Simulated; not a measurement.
# Sn3Pr, BLYP: a self-consistent calculation at fixed positions

Program: an electronic-structure code (development build), plane waves with its own PAW datasets. The cell is strained, with displaced atoms. It was generated, and needn't be a real material.

## Input

Lengths are in Å, energies in eV and positions fractional. Keys for the starting density, mixing and convergence are left out.

```yaml
crystal:
  lattice:
    - [4.782569, -0.069247, 0.082969]
    - [-0.069247, 4.678836, 0.008189]
    - [0.082969, 0.008189, 4.880564]
  atoms:
    - { symbol: Sn, position: [0.006092, 0.494864, 0.451226] }
    - { symbol: Sn, position: [0.506345, 0.955121, 0.482808] }
    - { symbol: Sn, position: [0.469587, 0.507423, 0.050987] }
    - { symbol: Pr, position: [0.030714, 0.045683, 0.029503] }
kpoints:
  mp_grid: { grid: [4, 4, 4], shift: [0.5, 0.0, 0.0] }
magnetization:
  spin_polarized: false
scf:
  occupations: { method: gaussian, width: 0.0199 }
  lower_state_search: "off"
hamiltonian:
  pseudopotentials: { kind: paw }
  xc: blyp
basis:
  ecutwfc: 420
```

## Result

- Free energy: -25075.9948 eV per cell, -6268.9987 eV per atom (its zero depends on the PAW datasets)
- Energy extrapolated to zero smearing: -25075.9941 eV per cell
- Valence electrons: 55
- k-points at the start of the run: 32
- Spin: not polarised

Electrons near each atom are the smooth valence density's integral over a sphere (radii in Å: Sn 1.40, Pr 1.40). The spheres may overlap, only waves up to 11 Å⁻¹ are summed, and the values aren't ionic charges.

| Atom | Electrons |
|---|---|
| Sn 1 | 12.34 |
| Sn 2 | 12.28 |
| Sn 3 | 12.35 |
| Pr 4 | 10.52 |

Long-wave Fourier components of the smooth valence density, as its integral over the cell times exp(-iG·r), in electrons:

| h k l | d, Å | Re | Im |
|---|---|---|---|
| 0 0 1 | 4.878 | -2.11 | -9.74 |
| 1 0 0 | 4.779 | -1.97 | -3.82 |
| 0 1 0 | 4.677 | -2.83 | 0.63 |
| 1 0 1 | 3.474 | -2.60 | -3.22 |
| 1 -1 0 | 3.393 | -2.30 | 6.23 |
| 0 1 1 | 3.383 | -2.54 | -0.25 |
| 0 1 -1 | 3.369 | -2.40 | -7.04 |
| 1 0 -1 | 3.357 | -0.98 | -2.69 |
| 1 1 0 | 3.295 | -3.16 | -3.75 |
| 1 -1 1 | 2.814 | 27.8 | -0.97 |
| 1 1 1 | 2.765 | 25.6 | 0.43 |
| 1 -1 -1 | 2.758 | 25.0 | -0.53 |
| 1 1 -1 | 2.697 | 25.5 | 0.64 |
| 0 0 2 | 2.439 | 20.9 | -0.25 |

This state isn't known to be the ground state.
